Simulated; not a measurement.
# Zn2Al4O8, a composed functional: a self-consistent calculation at fixed positions

Program: an electronic-structure code (development build), plane waves with its own PAW datasets. The cell matches entry 9006227 of the Crystallography Open Database, at 0.990 times its volume per atom.

## Input

Lengths are in Å, energies in eV and positions fractional. Keys for the starting density, mixing and convergence are left out.

```yaml
crystal:
  lattice:
    - [0.0, 4.02938375, 4.02938375]
    - [4.02938375, 0.0, 4.02938375]
    - [4.02938375, 4.02938375, 0.0]
  atoms:
    - { symbol: Zn, position: [0.125, 0.125, 0.125] }
    - { symbol: Zn, position: [0.875, 0.875, 0.875] }
    - { symbol: Al, position: [0.5, 0.5, 0.5] }
    - { symbol: Al, position: [0.0, 0.5, 0.5] }
    - { symbol: Al, position: [0.5, 0.5, 0.0] }
    - { symbol: Al, position: [0.5, 0.0, 0.5] }
    - { symbol: O, position: [0.2641, 0.2641, 0.2641] }
    - { symbol: O, position: [0.2923, 0.7359, 0.7359] }
    - { symbol: O, position: [0.2641, 0.2641, 0.7077] }
    - { symbol: O, position: [0.7359, 0.2923, 0.7359] }
    - { symbol: O, position: [0.7077, 0.2641, 0.2641] }
    - { symbol: O, position: [0.7359, 0.7359, 0.7359] }
    - { symbol: O, position: [0.2641, 0.7077, 0.2641] }
    - { symbol: O, position: [0.7359, 0.7359, 0.2923] }
kpoints:
  mp_grid: { grid: [4, 4, 4], shift: [0.0, 0.0, 0.0] }
magnetization:
  spin_polarized: false
scf:
  occupations: { method: gaussian, width: 0.0437 }
  lower_state_search: "off"
hamiltonian:
  pseudopotentials: { kind: paw }
  xc: { exchange: { pbe: 0.61, slater: 0.39 }, correlation: pbe }
basis:
  ecutwfc: 420
```

## Result

- Free energy: -13140.5862 eV per cell, -938.6133 eV per atom (its zero depends on the PAW datasets)
- Energy extrapolated to zero smearing: -13140.5862 eV per cell
- Valence electrons: 84
- k-points at the start of the run: 8
- Spin: not polarised

Electrons near each atom are the smooth valence density's integral over a sphere (radii in Å: Zn 1.40, Al 1.40, O 0.95). The spheres may overlap, only waves up to 11 Å⁻¹ are summed, and the values aren't ionic charges.

| Atom | Electrons |
|---|---|
| Zn 1 | 11.95 |
| Zn 2 | 11.95 |
| Al 3 | 3.93 |
| Al 4 | 3.93 |
| Al 5 | 3.93 |
| Al 6 | 3.93 |
| O 7 | 5.85 |
| O 8 | 5.85 |
| O 9 | 5.85 |
| O 10 | 5.85 |
| O 11 | 5.85 |
| O 12 | 5.85 |
| O 13 | 5.85 |
| O 14 | 5.85 |

Long-wave Fourier components of the smooth valence density, as its integral over the cell times exp(-iG·r), in electrons:

| h k l | d, Å | Re | Im |
|---|---|---|---|
| 0 0 1 | 4.653 | 5.65 | 0.00 |
| 0 1 0 | 4.653 | 5.65 | 0.00 |
| 1 0 0 | 4.653 | 5.65 | 0.00 |
| 1 1 1 | 4.653 | -5.65 | 0.00 |
| 1 2 1 | 2.849 | -17.5 | 0.00 |
| 2 1 1 | 2.849 | -17.5 | 0.00 |
| 0 1 -1 | 2.849 | 17.5 | 0.00 |
| 1 0 -1 | 2.849 | 17.5 | 0.00 |
| 1 1 2 | 2.849 | -17.5 | 0.00 |
| 1 -1 0 | 2.849 | 17.5 | 0.00 |
| 1 1 -1 | 2.430 | 9.32 | 0.00 |
| 1 2 0 | 2.430 | -9.32 | 0.00 |
| 1 2 2 | 2.430 | -9.32 | 0.00 |
| 2 1 0 | 2.430 | -9.32 | 0.00 |

This state isn't known to be the ground state.
